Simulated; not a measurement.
# B6Si, a composed functional: a self-consistent calculation at fixed positions

Program: an electronic-structure code (development build), plane waves with its own PAW datasets. The cell matches entry 1511645 of the Crystallography Open Database, at 1.012 times its volume per atom.

## Input

Lengths are in Å, energies in eV and positions fractional. Keys for the starting density, mixing and convergence are left out.

```yaml
crystal:
  lattice:
    - [4.146359, 0.0, 0.0]
    - [0.0, 4.146359, 0.0]
    - [0.0, 0.0, 4.146359]
  atoms:
    - { symbol: B, position: [0.21, 0.5, 0.5] }
    - { symbol: B, position: [0.5, 0.21, 0.5] }
    - { symbol: B, position: [0.79, 0.5, 0.5] }
    - { symbol: B, position: [0.5, 0.79, 0.5] }
    - { symbol: B, position: [0.5, 0.5, 0.21] }
    - { symbol: B, position: [0.5, 0.5, 0.79] }
    - { symbol: Si, position: [0.0, 0.0, 0.0] }
kpoints:
  mp_grid: { grid: [4, 4, 4], shift: [0.5, 0.5, 0.5] }
magnetization:
  spin_polarized: false
scf:
  occupations: { method: fermi_dirac }
  lower_state_search: "off"
hamiltonian:
  pseudopotentials: { kind: paw }
  xc: { exchange: r2scan, correlation: pbe }
basis:
  ecutwfc: 500
```

## Result

- Free energy: -1575.0070 eV per cell, -225.0010 eV per atom (its zero depends on the PAW datasets)
- Energy extrapolated to zero smearing: -1575.0070 eV per cell
- Valence electrons: 22
- k-points at the start of the run: 4
- Spin: not polarised

Electrons near each atom are the smooth valence density's integral over a sphere (radii in Å: B 1.15, Si 1.40). The spheres may overlap, only waves up to 11 Å⁻¹ are summed, and the values aren't ionic charges.

| Atom | Electrons |
|---|---|
| B 1 | 3.65 |
| B 2 | 3.65 |
| B 3 | 3.65 |
| B 4 | 3.65 |
| B 5 | 3.65 |
| B 6 | 3.65 |
| Si 7 | 2.39 |

Long-wave Fourier components of the smooth valence density, as its integral over the cell times exp(-iG·r), in electrons:

| h k l | d, Å | Re | Im |
|---|---|---|---|
| 0 0 1 | 4.146 | -5.39 | 0.00 |
| 0 1 0 | 4.146 | -5.39 | 0.00 |
| 1 0 0 | 4.146 | -5.39 | 0.00 |
| 0 1 1 | 2.932 | 2.18 | 0.00 |
| 0 1 -1 | 2.932 | 2.18 | 0.00 |
| 1 0 1 | 2.932 | 2.18 | 0.00 |
| 1 0 -1 | 2.932 | 2.18 | 0.00 |
| 1 1 0 | 2.932 | 2.18 | 0.00 |
| 1 -1 0 | 2.932 | 2.18 | 0.00 |
| 1 1 1 | 2.394 | 1.73 | 0.00 |
| 1 1 -1 | 2.394 | 1.73 | 0.00 |
| 1 -1 1 | 2.394 | 1.73 | 0.00 |
| 1 -1 -1 | 2.394 | 1.73 | 0.00 |
| 0 0 2 | 2.073 | 1.49 | 0.00 |

This state isn't known to be the ground state.
